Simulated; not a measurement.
# Sn2TlBi6, PBE: a self-consistent calculation at fixed positions

Program: an electronic-structure code (development build), plane waves with its own PAW datasets. The cell is a known structure type with other elements put in, then strained and with its atoms displaced. It was generated, and needn't be a real material.

## Input

Lengths are in Å, energies in eV and positions fractional. Keys for the starting density, mixing and convergence are left out.

```yaml
crystal:
  lattice:
    - [-0.025414, 6.383295, 0.053003]
    - [5.718492, -3.215043, 0.009915]
    - [1.414347, -0.095395, -10.534572]
  atoms:
    - { symbol: Sn, position: [0.143388, 0.295931, 0.74677] }
    - { symbol: Sn, position: [0.848251, 0.736308, 0.242896] }
    - { symbol: Tl, position: [0.007613, 0.98063, 0.002735] }
    - { symbol: Bi, position: [0.460215, 0.952339, 0.737444] }
    - { symbol: Bi, position: [0.49106, 0.039981, 0.275426] }
    - { symbol: Bi, position: [0.313272, 0.611887, 0.053067] }
    - { symbol: Bi, position: [0.722277, 0.409612, 0.908771] }
    - { symbol: Bi, position: [0.179797, 0.359001, 0.401078] }
    - { symbol: Bi, position: [0.785974, 0.600983, 0.606775] }
kpoints:
  mp_grid: { grid: [3, 3, 2], shift: [0.5, 0.5, 0.5] }
magnetization:
  spin_polarized: false
scf:
  occupations: { method: fermi_dirac }
  lower_state_search: "off"
hamiltonian:
  pseudopotentials: { kind: paw }
  xc: pbe
basis:
  ecutwfc: 420
```

## Result

- Free energy: -97867.8814 eV per cell, -10874.2090 eV per atom (its zero depends on the PAW datasets)
- Energy extrapolated to zero smearing: -97867.7702 eV per cell
- Valence electrons: 131
- k-points at the start of the run: 9
- Spin: not polarised

Electrons near each atom are the smooth valence density's integral over a sphere (radii in Å: Sn 1.40, Tl 1.40, Bi 1.40). The spheres may overlap, only waves up to 11 Å⁻¹ are summed, and the values aren't ionic charges.

| Atom | Electrons |
|---|---|
| Sn 1 | 11.98 |
| Sn 2 | 12.02 |
| Tl 3 | 11.26 |
| Bi 4 | 12.63 |
| Bi 5 | 12.61 |
| Bi 6 | 12.64 |
| Bi 7 | 12.67 |
| Bi 8 | 12.59 |
| Bi 9 | 12.62 |

Long-wave Fourier components of the smooth valence density, as its integral over the cell times exp(-iG·r), in electrons:

| h k l | d, Å | Re | Im |
|---|---|---|---|
| 0 0 1 | 10.542 | 11.8 | 3.52 |
| 0 1 0 | 5.660 | -7.42 | 1.40 |
| 1 -1 0 | 5.574 | 3.93 | -2.66 |
| 1 0 0 | 5.546 | 1.68 | -2.20 |
| 0 1 1 | 5.273 | 16.2 | -0.48 |
| 0 0 2 | 5.271 | -14.6 | 3.18 |
| 1 -1 -1 | 5.092 | -3.60 | 3.79 |
| 1 0 1 | 5.007 | -1.79 | -0.75 |
| 1 0 -1 | 4.815 | 3.64 | -0.05 |
| 1 -1 1 | 4.777 | -0.12 | -4.49 |
| 0 1 -1 | 4.743 | -7.64 | 11.9 |
| 0 1 2 | 4.127 | 4.21 | 2.30 |
| 1 -1 -2 | 3.986 | 15.2 | 7.87 |
| 1 0 2 | 3.914 | 17.5 | -1.64 |

This state isn't known to be the ground state.
